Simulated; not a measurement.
# Ga2SiMn3Dy3, PBE: a self-consistent calculation at fixed positions

Program: an electronic-structure code (development build), plane waves with its own PAW datasets. The cell is strained, with displaced atoms. It was generated, and needn't be a real material.

## Input

Lengths are in Å, energies in eV and positions fractional. Keys for the starting density, mixing and convergence are left out.

```yaml
crystal:
  lattice:
    - [7.019165, -0.019242, -0.062133]
    - [-3.526247, 6.073959, 0.058011]
    - [-0.037932, 0.018995, 4.26366]
  atoms:
    - { symbol: Ga, position: [0.340849, 0.67911, 0.011858] }
    - { symbol: Ga, position: [0.659037, 0.332048, 0.979104] }
    - { symbol: Si, position: [0.003769, 0.998674, 0.505658] }
    - { symbol: Mn, position: [0.253911, 0.999235, 0.005089], spin: 4.5 }
    - { symbol: Mn, position: [0.740473, 0.739041, 0.023294], spin: -4.5 }
    - { symbol: Mn, position: [0.005531, 0.278098, 0.000735], spin: 4.5 }
    - { symbol: Dy, position: [0.568266, 0.007089, 0.485463], spin: -5.0 }
    - { symbol: Dy, position: [0.42185, 0.418844, 0.501985], spin: 5.0 }
    - { symbol: Dy, position: [0.000706, 0.581819, 0.534481], spin: -5.0 }
kpoints:
  mp_grid: { grid: [3, 3, 4], shift: [0.5, 0.0, 0.5] }
magnetization:
  spin_polarized: true
scf:
  occupations: { method: fermi_dirac }
hamiltonian:
  pseudopotentials: { kind: paw }
  xc: pbe
basis:
  ecutwfc: 420
```

## Result

- Free energy: -51716.3592 eV per cell, -5746.2621 eV per atom (its zero depends on the PAW datasets)
- Energy extrapolated to zero smearing: -51716.0432 eV per cell
- Valence electrons: 135
- k-points at the start of the run: 18
- Spin: collinear
- Total spin moment of the cell: about -1.2 μB

Electrons near each atom are the smooth valence density's integral over a sphere (radii in Å: Ga 1.40, Si 1.40, Mn 1.40, Dy 1.40). The spheres may overlap, only waves up to 11 Å⁻¹ are summed, and the values aren't ionic charges. The spin moments are the program's own, from other spheres that don't overlap.

| Atom | Electrons | Spin moment, μB |
|---|---|---|
| Ga 1 | 12.34 | -0.03 |
| Ga 2 | 12.35 | -0.02 |
| Si 3 | 3.20 | -0.01 |
| Mn 4 | 14.20 | 3.41 |
| Mn 5 | 14.14 | -3.51 |
| Mn 6 | 14.13 | 3.53 |
| Dy 7 | 17.84 | -4.72 |
| Dy 8 | 17.86 | 4.73 |
| Dy 9 | 17.87 | -4.73 |

Long-wave Fourier components of the smooth valence density, as its integral over the cell times exp(-iG·r), in electrons:

| h k l | d, Å | Re | Im |
|---|---|---|---|
| 1 -1 0 | 6.089 | -11.4 | -3.08 |
| 0 1 0 | 6.064 | -10.6 | -0.06 |
| 1 0 0 | 6.060 | -11.2 | -1.63 |
| 0 0 1 | 4.263 | 10.1 | 0.55 |
| 1 -1 -1 | 3.525 | 5.24 | 4.32 |
| 1 -2 0 | 3.511 | -8.55 | -1.21 |
| 2 -1 0 | 3.509 | -6.70 | 0.52 |
| 1 0 -1 | 3.505 | 9.15 | -3.52 |
| 0 1 1 | 3.502 | 9.92 | -3.39 |
| 1 1 0 | 3.495 | -9.45 | 0.45 |
| 0 1 -1 | 3.473 | 5.97 | 5.68 |
| 1 0 1 | 3.469 | 9.50 | 4.10 |
| 1 -1 1 | 3.460 | 12.0 | -1.81 |
| 2 -2 0 | 3.044 | 10.2 | -1.74 |

A later search on this cell and these settings reached a state 2.4 meV per atom lower, so the state above isn't the ground state. An open f shell has many self-consistent states, and a run often ends in a higher one.
